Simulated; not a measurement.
# Fe2, PBE with spin-orbit coupling: a self-consistent calculation at fixed positions

Program: an electronic-structure code (development build), plane waves with its own PAW datasets. The cell is a known structure type with other elements put in, at an estimated volume. It was generated, and needn't be a real material.

## Input

Lengths are in Å, energies in eV and positions fractional. Keys for the starting density, mixing and convergence are left out.

```yaml
crystal:
  lattice:
    - [2.6170697, 0.0, 0.0]
    - [-1.30853485, 2.26644885, 0.0]
    - [0.0, 0.0, 4.23965292]
  atoms:
    - { symbol: Fe, position: [0.333333333, 0.666666667, 0.25], spin: 3.48, spin_axis: [-0.87349, 0.46826, -0.13322] }
    - { symbol: Fe, position: [0.666666667, 0.333333333, 0.75], spin: 3.48, spin_axis: [0.47995, 0.87413, -0.07445] }
kpoints:
  mp_grid: { grid: [8, 8, 4], shift: [0.0, 0.0, 0.5] }
magnetization:
  noncollinear: true
  spin_orbit: true
scf:
  occupations: { method: fermi_dirac }
hamiltonian:
  pseudopotentials: { kind: paw_fr }
  xc: pbe
basis:
  ecutwfc: 420
```

## Result

The moments were held by a constraint that the input above leaves out: spin_locking {"lock_directions": true}.

- Free energy: -8960.8981 eV per cell, -4480.4491 eV per atom (its zero depends on the PAW datasets)
- Energy extrapolated to zero smearing: -8960.8441 eV per cell
- Valence electrons: 32
- k-points at the start of the run: 256
- Spin: spinor wavefunctions
- Total spin moment of the cell: about (-0.9, 3.2, -0.5) μB

Electrons near each atom are the smooth valence density's integral over a sphere (radii in Å: Fe 1.40). The spheres may overlap, only waves up to 11 Å⁻¹ are summed, and the values aren't ionic charges. The spin moments are the program's own, under a smooth weight round each atom that overlaps its neighbours', so an atom can show some of a neighbour's spin and they needn't add up to the total.

| Atom | Electrons | Spin moment (x, y, z), μB |
|---|---|---|
| Fe 1 | 15.75 | -2.01, 1.10, -0.31 |
| Fe 2 | 15.75 | 1.09, 2.03, -0.18 |

Long-wave Fourier components of the smooth valence density, as its integral over the cell times exp(-iG·r), in electrons:

| h k l | d, Å | Re | Im |
|---|---|---|---|
| 0 1 0 | 2.266 | -9.35 | 0.00 |
| 1 0 0 | 2.266 | -9.35 | 0.00 |
| 1 -1 0 | 2.266 | -9.35 | 0.00 |
| 0 0 2 | 2.120 | -17.7 | 0.00 |
| 0 1 1 | 1.999 | 14.4 | 0.00 |
| 0 1 -1 | 1.999 | -14.4 | 0.00 |
| 1 0 1 | 1.999 | -14.4 | 0.00 |
| 1 0 -1 | 1.999 | 14.4 | 0.00 |
| 1 -1 1 | 1.999 | 14.4 | 0.00 |
| 1 -1 -1 | 1.999 | -14.4 | 0.00 |
| 0 1 2 | 1.548 | 6.24 | 0.00 |
| 0 1 -2 | 1.548 | 6.24 | 0.00 |
| 1 0 2 | 1.548 | 6.24 | 0.00 |
| 1 0 -2 | 1.548 | 6.24 | 0.00 |
